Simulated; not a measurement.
# Cl4Re2, PBEsol: a self-consistent calculation at fixed positions

Program: an electronic-structure code (development build), plane waves with its own PAW datasets. The cell is a slab in vacuum. It was generated, and needn't be a real material.

## Input

Lengths are in Å, energies in eV and positions fractional. Keys for the starting density, mixing and convergence are left out.

```yaml
crystal:
  lattice:
    - [5.569602, 0.0, 0.0]
    - [0.035476, 5.65549, 0.0]
    - [0.0, 0.0, 20.0036499]
  atoms:
    - { symbol: Cl, position: [0.06989, 0.153673, 0.39725977] }
    - { symbol: Cl, position: [0.552565, 0.266632, 0.52225352] }
    - { symbol: Cl, position: [0.999228, 0.666001, 0.53771693] }
    - { symbol: Cl, position: [0.544694, 0.700463, 0.39698797] }
    - { symbol: Re, position: [0.79572, 0.438476, 0.58744292] }
    - { symbol: Re, position: [0.313664, 0.477151, 0.60301204] }
kpoints:
  mp_grid: { grid: [3, 3, 1], shift: [0.0, 0.5, 0.0] }
magnetization:
  spin_polarized: false
scf:
  occupations: { method: fermi_dirac }
hamiltonian:
  pseudopotentials: { kind: paw }
  xc: pbesol
basis:
  ecutwfc: 420
efield:
  axis: 3
  dipole_correction: true
```

## Result

- Free energy: -25706.2994 eV per cell, -4284.3832 eV per atom (its zero depends on the PAW datasets)
- Energy extrapolated to zero smearing: -25706.0457 eV per cell
- Valence electrons: 58
- k-points at the start of the run: 5
- Spin: not polarised

Electrons near each atom are the smooth valence density's integral over a sphere (radii in Å: Cl 1.28, Re 1.40). The spheres may overlap, only waves up to 11 Å⁻¹ are summed, and the values aren't ionic charges.

| Atom | Electrons |
|---|---|
| Cl 1 | 5.89 |
| Cl 2 | 6.35 |
| Cl 3 | 6.58 |
| Cl 4 | 5.89 |
| Re 5 | 14.06 |
| Re 6 | 13.31 |

Long-wave Fourier components of the smooth valence density, as its integral over the cell times exp(-iG·r), in electrons:

| h k l | d, Å | Re | Im |
|---|---|---|---|
| 0 0 1 | 20.004 | -48.8 | 10.7 |
| 0 0 2 | 10.002 | 25.8 | -18.0 |
| 0 0 3 | 6.668 | 0.21 | 20.0 |
| 0 1 0 | 5.655 | -25.6 | -6.44 |
| 1 0 0 | 5.569 | -1.36 | 1.48 |
| 0 1 1 | 5.442 | 25.0 | -9.30 |
| 0 1 -1 | 5.442 | 17.8 | 20.4 |
| 1 0 1 | 5.365 | 0.78 | -2.43 |
| 1 0 -1 | 5.365 | 1.07 | -1.81 |
| 0 0 4 | 5.001 | -18.6 | -17.1 |
| 0 1 2 | 4.923 | -16.2 | 20.3 |
| 0 1 -2 | 4.923 | -4.97 | -26.8 |
| 1 0 2 | 4.866 | 0.98 | 3.66 |
| 1 0 -2 | 4.866 | -0.84 | 3.36 |

This state isn't known to be the ground state.
